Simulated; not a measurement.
# F6AuO2, PBE: a self-consistent calculation at fixed positions

Program: an electronic-structure code (development build), plane waves with its own PAW datasets. The cell matches entry 4331415 of the Crystallography Open Database, at 1.035 times its volume per atom.

## Input

Lengths are in Å, energies in eV and positions fractional. Keys for the starting density, mixing and convergence are left out.

```yaml
crystal:
  lattice:
    - [5.022639, 0.0, 0.0]
    - [-1.055725, 4.936296, 0.0]
    - [-0.061413, -1.036215, 4.985511]
  atoms:
    - { symbol: F, position: [0.0836, 0.7671, 0.6794] }
    - { symbol: F, position: [0.9164, 0.2329, 0.3206] }
    - { symbol: F, position: [0.3057, 0.9531, 0.2026] }
    - { symbol: F, position: [0.6943, 0.0469, 0.7974] }
    - { symbol: Au, position: [0.0, 0.0, 0.0] }
    - { symbol: O, position: [0.5392, 0.4276, 0.5536] }
    - { symbol: O, position: [0.4608, 0.5724, 0.4464] }
    - { symbol: F, position: [0.2282, 0.3219, 0.9101] }
    - { symbol: F, position: [0.7718, 0.6781, 0.0899] }
kpoints:
  mp_grid: { grid: [4, 4, 4], shift: [0.5, 0.0, 0.0] }
magnetization:
  spin_polarized: false
scf:
  occupations: { method: fermi_dirac }
  lower_state_search: "off"
hamiltonian:
  pseudopotentials: { kind: paw }
  xc: pbe
basis:
  ecutwfc: 420
```

## Result

- Free energy: -19118.6205 eV per cell, -2124.2912 eV per atom (its zero depends on the PAW datasets)
- Energy extrapolated to zero smearing: -19118.5080 eV per cell
- Valence electrons: 73
- k-points at the start of the run: 32
- Spin: not polarised

Electrons near each atom are the smooth valence density's integral over a sphere (radii in Å: F 0.96, Au 1.40, O 0.95). The spheres may overlap, only waves up to 11 Å⁻¹ are summed, and the values aren't ionic charges.

| Atom | Electrons |
|---|---|
| F 1 | 6.64 |
| F 2 | 6.64 |
| F 3 | 6.65 |
| F 4 | 6.65 |
| Au 5 | 18.62 |
| O 6 | 6.05 |
| O 7 | 6.05 |
| F 8 | 6.63 |
| F 9 | 6.63 |

Long-wave Fourier components of the smooth valence density, as its integral over the cell times exp(-iG·r), in electrons:

| h k l | d, Å | Re | Im |
|---|---|---|---|
| 0 0 1 | 4.986 | 14.7 | 0.00 |
| 1 0 0 | 4.904 | 13.7 | 0.00 |
| 0 1 0 | 4.833 | 14.0 | 0.00 |
| 0 1 -1 | 3.888 | 20.0 | 0.00 |
| 1 -1 0 | 3.887 | 18.4 | 0.00 |
| 1 0 -1 | 3.597 | 16.7 | 0.00 |
| 1 0 1 | 3.403 | 16.5 | 0.00 |
| 1 -1 1 | 3.260 | 13.0 | 0.00 |
| 0 1 1 | 3.163 | 17.1 | 0.00 |
| 1 1 0 | 3.122 | 15.3 | 0.00 |
| 1 -1 -1 | 2.902 | 13.4 | 0.00 |
| 1 1 -1 | 2.870 | 12.2 | 0.00 |
| 0 0 2 | 2.493 | 5.07 | 0.00 |
| 1 1 1 | 2.467 | -25.6 | 0.00 |

This state isn't known to be the ground state.
